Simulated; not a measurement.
# Cs4O8Co2B2, r2SCAN: a self-consistent calculation at fixed positions

Program: an electronic-structure code (development build), plane waves with its own PAW datasets. The cell is a known structure type with other elements put in, at an estimated volume. It was generated, and needn't be a real material.

## Input

Lengths are in Å, energies in eV and positions fractional. Keys for the starting density, mixing and convergence are left out.

```yaml
crystal:
  lattice:
    - [5.692633, 0.0, 0.0]
    - [2.846316, -6.075236, 0.0]
    - [0.0, 0.0, -7.971641]
  atoms:
    - { symbol: Cs, position: [0.0739, 0.8522, 0.7698] }
    - { symbol: Cs, position: [0.9261, 0.1478, 0.2698] }
    - { symbol: Cs, position: [0.5915, 0.817, 0.4201] }
    - { symbol: Cs, position: [0.4085, 0.183, 0.9201] }
    - { symbol: O, position: [0.646, 0.708, 0.79] }
    - { symbol: O, position: [0.354, 0.292, 0.29] }
    - { symbol: Co, position: [0.7935, 0.413, 0.6921] }
    - { symbol: Co, position: [0.2065, 0.587, 0.1921] }
    - { symbol: B, position: [0.6977, 0.6046, 0.9795] }
    - { symbol: B, position: [0.3023, 0.3954, 0.4795] }
    - { symbol: O, position: [0.4335, 0.683, 0.08] }
    - { symbol: O, position: [0.5665, 0.317, 0.58] }
    - { symbol: O, position: [0.8835, 0.683, 0.08] }
    - { symbol: O, position: [0.1165, 0.317, 0.58] }
    - { symbol: O, position: [0.827, 0.346, 0.942] }
    - { symbol: O, position: [0.173, 0.654, 0.442] }
kpoints:
  mp_grid: { grid: [4, 3, 3], shift: [0.0, 0.0, 0.0] }
magnetization:
  spin_polarized: false
scf:
  occupations: { method: fermi_dirac, width: 0.0208 }
  lower_state_search: "off"
hamiltonian:
  pseudopotentials: { kind: paw }
  xc: r2scan
basis:
  ecutwfc: 500
```

## Result

- Free energy: -37871.8527 eV per cell, -2366.9908 eV per atom (its zero depends on the PAW datasets)
- Energy extrapolated to zero smearing: -37871.8441 eV per cell
- Valence electrons: 124
- k-points at the start of the run: 14
- Spin: not polarised

Electrons near each atom are the smooth valence density's integral over a sphere (radii in Å: Cs 1.40, O 0.95, Co 1.39, B 1.15). The spheres may overlap, only waves up to 11 Å⁻¹ are summed, and the values aren't ionic charges.

| Atom | Electrons |
|---|---|
| Cs 1 | 6.71 |
| Cs 2 | 6.71 |
| Cs 3 | 6.72 |
| Cs 4 | 6.72 |
| O 5 | 5.67 |
| O 6 | 5.67 |
| Co 7 | 16.92 |
| Co 8 | 16.92 |
| B 9 | 3.68 |
| B 10 | 3.68 |
| O 11 | 5.70 |
| O 12 | 5.70 |
| O 13 | 5.70 |
| O 14 | 5.70 |
| O 15 | 5.68 |
| O 16 | 5.68 |

Long-wave Fourier components of the smooth valence density, as its integral over the cell times exp(-iG·r), in electrons:

| h k l | d, Å | Re | Im |
|---|---|---|---|
| 0 1 0 | 6.075 | -35.4 | 0.00 |
| 1 0 0 | 5.155 | 3.88 | 0.00 |
| 1 1 0 | 5.155 | 3.88 | 0.00 |
| 0 1 1 | 4.832 | 12.6 | 11.6 |
| 0 1 -1 | 4.832 | -12.6 | 11.6 |
| 1 0 1 | 4.329 | -29.2 | 1.51 |
| 1 0 -1 | 4.329 | 29.2 | 1.51 |
| 1 1 1 | 4.329 | 29.2 | -1.51 |
| 1 1 -1 | 4.329 | -29.2 | -1.51 |
| 0 0 2 | 3.986 | -12.0 | -13.2 |
| 0 1 2 | 3.333 | 5.93 | 19.7 |
| 0 1 -2 | 3.333 | 5.93 | -19.7 |
| 1 -1 0 | 3.300 | -12.2 | 0.00 |
| 1 2 0 | 3.300 | -12.2 | 0.00 |

This state isn't known to be the ground state.
